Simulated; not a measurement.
# HfPt, a composed functional: a self-consistent calculation at fixed positions

Program: an electronic-structure code (development build), plane waves with its own PAW datasets. The cell matches entry 1522741 of the Crystallography Open Database, at 0.984 times its volume per atom.

## Input

Lengths are in Å, energies in eV and positions fractional. Keys for the starting density, mixing and convergence are left out.

```yaml
crystal:
  lattice:
    - [3.212923, 0.0, 0.0]
    - [0.0, 3.212923, 0.0]
    - [0.0, 0.0, 3.212923]
  atoms:
    - { symbol: Hf, position: [0.0, 0.0, 0.0] }
    - { symbol: Pt, position: [0.5, 0.5, 0.5] }
kpoints:
  mp_grid: { grid: [6, 6, 6], shift: [0.0, 0.0, 0.0] }
magnetization:
  spin_polarized: false
scf:
  occupations: { method: tetrahedron }
  lower_state_search: "off"
hamiltonian:
  pseudopotentials: { kind: paw }
  xc: { exchange: r2scan, correlation: pbesol }
basis:
  ecutwfc: 500
```

## Result

- Free energy: -28297.0386 eV per cell, -14148.5193 eV per atom (its zero depends on the PAW datasets)
- Valence electrons: 44
- k-points at the start of the run: 20
- Spin: not polarised

Electrons near each atom are the smooth valence density's integral over a sphere (radii in Å: Hf 1.40, Pt 1.40). The spheres may overlap, only waves up to 11 Å⁻¹ are summed, and the values aren't ionic charges.

| Atom | Electrons |
|---|---|
| Hf 1 | 24.17 |
| Pt 2 | 17.37 |

Long-wave Fourier components of the smooth valence density, as its integral over the cell times exp(-iG·r), in electrons:

| h k l | d, Å | Re | Im |
|---|---|---|---|
| 0 0 1 | 3.213 | 6.55 | 0.00 |
| 0 1 0 | 3.213 | 6.55 | 0.00 |
| 1 0 0 | 3.213 | 6.55 | 0.00 |
| 0 1 1 | 2.272 | 21.7 | 0.00 |
| 0 1 -1 | 2.272 | 21.7 | 0.00 |
| 1 0 1 | 2.272 | 21.7 | 0.00 |
| 1 0 -1 | 2.272 | 21.7 | 0.00 |
| 1 1 0 | 2.272 | 21.7 | 0.00 |
| 1 -1 0 | 2.272 | 21.7 | 0.00 |
| 1 1 1 | 1.855 | 5.65 | 0.00 |
| 1 1 -1 | 1.855 | 5.65 | 0.00 |
| 1 -1 1 | 1.855 | 5.65 | 0.00 |
| 1 -1 -1 | 1.855 | 5.65 | 0.00 |
| 0 0 2 | 1.607 | 12.8 | 0.00 |

This state isn't known to be the ground state.
